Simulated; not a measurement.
# Tl2Co2Cl6, PBE +U: a self-consistent calculation at fixed positions

Program: an electronic-structure code (development build), plane waves with its own PAW datasets. The cell is a known structure type with other elements put in, then strained and with its atoms displaced. It was generated, and needn't be a real material.

## Input

Lengths are in Å, energies in eV and positions fractional. Keys for the starting density, mixing and convergence are left out.

```yaml
crystal:
  lattice:
    - [6.768902, -0.022814, -0.020936]
    - [-3.404209, 5.828697, 0.006235]
    - [-0.017533, -0.004093, 5.672322]
  atoms:
    - { symbol: Tl, position: [0.32382, 0.584242, 0.778532] }
    - { symbol: Tl, position: [0.675022, 0.329983, 0.232897] }
    - { symbol: Co, position: [0.032984, 0.000401, 0.031054], spin: 3.0 }
    - { symbol: Co, position: [0.985709, 0.001117, 0.477051], spin: 3.0 }
    - { symbol: Cl, position: [0.17461, 0.86836, 0.249028] }
    - { symbol: Cl, position: [0.327674, 0.259776, 0.720079] }
    - { symbol: Cl, position: [0.186436, 0.356351, 0.228264] }
    - { symbol: Cl, position: [0.896309, 0.198237, 0.761455] }
    - { symbol: Cl, position: [0.684101, 0.801842, 0.246394] }
    - { symbol: Cl, position: [0.809671, 0.648326, 0.675508] }
kpoints:
  mp_grid: { grid: [3, 3, 3], shift: [0.0, 0.5, 0.5] }
magnetization:
  spin_polarized: true
  magnetic_field: -112.13
scf:
  occupations: { method: fermi_dirac, width: 0.0666 }
hamiltonian:
  pseudopotentials: { kind: paw }
  xc: pbe
  hubbard:
    projectors: all-electron-ortho-atomic
    sites: [{ species: Co, l: d, u_eff: 1.19 }]
basis:
  ecutwfc: 420
```

## Result

- Free energy: -39620.5995 eV per cell, -3962.0599 eV per atom (its zero depends on the PAW datasets)
- Energy extrapolated to zero smearing: -39620.5979 eV per cell
- Valence electrons: 102
- k-points at the start of the run: 14
- Spin: collinear
- Total spin moment of the cell: about -6.0 μB

Electrons near each atom are the smooth valence density's integral over a sphere (radii in Å: Tl 1.40, Co 1.39, Cl 1.28). The spheres may overlap, only waves up to 11 Å⁻¹ are summed, and the values aren't ionic charges. The spin moments are the program's own, from other spheres that don't overlap.

| Atom | Electrons | Spin moment, μB |
|---|---|---|
| Tl 1 | 11.44 | -0.01 |
| Tl 2 | 11.10 | -0.01 |
| Co 3 | 16.66 | -2.26 |
| Co 4 | 16.59 | -2.44 |
| Cl 5 | 6.44 | -0.12 |
| Cl 6 | 6.46 | -0.09 |
| Cl 7 | 6.28 | -0.12 |
| Cl 8 | 6.30 | -0.10 |
| Cl 9 | 6.31 | -0.14 |
| Cl 10 | 6.24 | -0.13 |

Long-wave Fourier components of the smooth valence density, as its integral over the cell times exp(-iG·r), in electrons:

| h k l | d, Å | Re | Im |
|---|---|---|---|
| 1 -1 0 | 5.868 | 35.3 | 1.99 |
| 1 0 0 | 5.833 | 27.4 | -3.24 |
| 0 1 0 | 5.817 | 16.7 | -5.40 |
| 0 0 1 | 5.672 | 0.58 | -5.81 |
| 1 -1 -1 | 4.088 | 9.82 | -0.55 |
| 1 0 -1 | 4.079 | -9.73 | -2.62 |
| 1 -1 1 | 4.069 | -15.2 | 0.26 |
| 0 1 -1 | 4.064 | 1.33 | 9.71 |
| 0 1 1 | 4.058 | -2.88 | -12.8 |
| 1 0 1 | 4.054 | 6.97 | -9.84 |
| 2 -1 0 | 3.384 | 33.6 | -5.51 |
| 1 -2 0 | 3.375 | 27.1 | -8.34 |
| 1 1 0 | 3.355 | 31.9 | 0.73 |
| 2 -2 0 | 2.934 | 8.20 | 3.52 |

This state isn't known to be the ground state.
